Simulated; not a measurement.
# B4Tm2CaAg2Si2, PBE: a self-consistent calculation at fixed positions

Program: an electronic-structure code (development build), plane waves with its own PAW datasets. The cell is a stack of two films. It was generated, and needn't be a real material.

## Input

Lengths are in Å, energies in eV and positions fractional. Keys for the starting density, mixing and convergence are left out.

```yaml
crystal:
  lattice:
    - [4.161383, -0.002112, -0.008712]
    - [-0.001984, 3.924248, -0.014599]
    - [-0.024141, -0.043058, 11.560592]
  atoms:
    - { symbol: B, position: [0.589707, 0.467904, 0.174364] }
    - { symbol: B, position: [0.601558, 0.965567, 0.369262] }
    - { symbol: B, position: [0.553055, 0.474378, 0.045781] }
    - { symbol: B, position: [0.520781, 0.035223, 0.224477] }
    - { symbol: Tm, position: [0.080547, 0.922917, 0.101701] }
    - { symbol: Tm, position: [0.062717, 0.47196, 0.295048] }
    - { symbol: Ca, position: [0.384213, 0.811417, 0.873485] }
    - { symbol: Ag, position: [0.87656, 0.82956, 0.617795] }
    - { symbol: Ag, position: [0.3907, 0.344133, 0.616398] }
    - { symbol: Si, position: [0.378067, 0.869584, 0.482929] }
    - { symbol: Si, position: [0.880535, 0.292581, 0.720187] }
  symmetry: { detect: false, time_reversal: true }
kpoints:
  mp_grid: { grid: [4, 5, 2], shift: [0.0, 0.5, 0.5] }
magnetization:
  spin_polarized: true
scf:
  occupations: { method: fermi_dirac, width: 0.0312 }
  lower_state_search: "off"
hamiltonian:
  pseudopotentials: { kind: paw }
  xc: pbe
basis:
  ecutwfc: 420
```

## Result

- Free energy: -44710.6850 eV per cell, -4064.6077 eV per atom (its zero depends on the PAW datasets)
- Energy extrapolated to zero smearing: -44710.6525 eV per cell
- Valence electrons: 114
- k-points at the start of the run: 20
- Spin: collinear
- Total spin moment of the cell: about 2.5 μB

Electrons near each atom are the smooth valence density's integral over a sphere (radii in Å: B 1.15, Tm 1.40, Ca 1.40, Ag 1.40, Si 1.40). The spheres may overlap, only waves up to 11 Å⁻¹ are summed, and the values aren't ionic charges. The spin moments are the program's own, from other spheres that don't overlap.

| Atom | Electrons | Spin moment, μB |
|---|---|---|
| B 1 | 3.24 | 0.00 |
| B 2 | 3.08 | -0.01 |
| B 3 | 2.90 | -0.01 |
| B 4 | 2.93 | -0.01 |
| Tm 5 | 21.03 | 1.27 |
| Tm 6 | 20.98 | 1.33 |
| Ca 7 | 8.46 | -0.01 |
| Ag 8 | 18.48 | 0.00 |
| Ag 9 | 18.43 | 0.00 |
| Si 10 | 3.98 | 0.00 |
| Si 11 | 3.79 | 0.00 |

Long-wave Fourier components of the smooth valence density, as its integral over the cell times exp(-iG·r), in electrons:

| h k l | d, Å | Re | Im |
|---|---|---|---|
| 0 0 1 | 11.560 | -10.8 | -8.20 |
| 0 0 2 | 5.780 | -9.85 | -35.9 |
| 1 0 0 | 4.161 | 19.4 | -16.4 |
| 0 1 0 | 3.924 | 0.29 | 11.0 |
| 1 0 -1 | 3.921 | 13.1 | 15.3 |
| 1 0 1 | 3.910 | -4.13 | -30.3 |
| 0 0 3 | 3.853 | 19.0 | 20.2 |
| 0 1 -1 | 3.724 | 16.7 | 2.67 |
| 0 1 1 | 3.708 | 13.5 | 16.2 |
| 1 0 -2 | 3.384 | -11.3 | 9.98 |
| 1 0 2 | 3.370 | -8.71 | -8.11 |
| 0 1 -2 | 3.258 | 14.3 | 22.7 |
| 0 1 2 | 3.236 | 19.2 | -8.99 |
| 0 0 4 | 2.890 | -34.2 | -25.6 |

This state isn't known to be the ground state. An open f shell has many self-consistent states, and a run often ends in a higher one.
